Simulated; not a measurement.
# H3Mg2, PBE: a self-consistent calculation at fixed positions

Program: an electronic-structure code (development build), plane waves with its own PAW datasets. The cell is a crystal's, with a point defect. It was generated, and needn't be a real material.

## Input

Lengths are in Å, energies in eV and positions fractional. Keys for the starting density, mixing and convergence are left out.

```yaml
crystal:
  lattice:
    - [3.470736, -0.031103, 0.068112]
    - [-0.031103, 3.554686, -0.047848]
    - [0.068112, -0.047848, 3.529005]
  atoms:
    - { symbol: H, position: [0.985464, 0.490202, 0.472685] }
    - { symbol: H, position: [0.483356, 0.031766, 0.538377] }
    - { symbol: H, position: [0.520286, 0.552972, 0.951175] }
    - { symbol: Mg, position: [0.495942, 0.456078, 0.495437] }
    - { symbol: Mg, position: [0.043206, 0.022542, 0.979383] }
kpoints:
  mp_grid: { grid: [5, 5, 5], shift: [0.5, 0.5, 0.5] }
magnetization:
  spin_polarized: false
scf:
  occupations: { method: fermi_dirac }
  lower_state_search: "off"
hamiltonian:
  pseudopotentials: { kind: paw }
  xc: pbe
basis:
  ecutwfc: 420
```

## Result

- Free energy: -3893.6071 eV per cell, -778.7214 eV per atom (its zero depends on the PAW datasets)
- Energy extrapolated to zero smearing: -3893.5927 eV per cell
- Valence electrons: 23
- k-points at the start of the run: 63
- Spin: not polarised

Electrons near each atom are the smooth valence density's integral over a sphere (radii in Å: H 0.66, Mg 1.40). The spheres may overlap, only waves up to 11 Å⁻¹ are summed, and the values aren't ionic charges.

| Atom | Electrons |
|---|---|
| H 1 | 0.72 |
| H 2 | 0.74 |
| H 3 | 0.71 |
| Mg 4 | 9.78 |
| Mg 5 | 8.92 |

Long-wave Fourier components of the smooth valence density, as its integral over the cell times exp(-iG·r), in electrons:

| h k l | d, Å | Re | Im |
|---|---|---|---|
| 0 1 0 | 3.553 | -0.61 | -3.14 |
| 0 0 1 | 3.526 | -0.92 | 1.08 |
| 1 0 0 | 3.468 | -1.13 | -2.12 |
| 0 1 -1 | 2.537 | 12.1 | 0.18 |
| 1 0 1 | 2.522 | 12.3 | -0.97 |
| 1 -1 0 | 2.503 | 12.1 | -2.56 |
| 0 1 1 | 2.470 | 12.0 | 2.33 |
| 1 1 0 | 2.461 | 11.3 | -0.97 |
| 1 0 -1 | 2.426 | 11.7 | -1.95 |
| 1 -1 1 | 2.087 | 1.67 | 1.74 |
| 1 1 1 | 2.027 | 1.54 | -3.58 |
| 1 1 -1 | 2.010 | 0.75 | -4.81 |
| 1 -1 -1 | 1.998 | 1.41 | 0.27 |
| 0 2 0 | 1.777 | 10.8 | 0.94 |

This state isn't known to be the ground state.
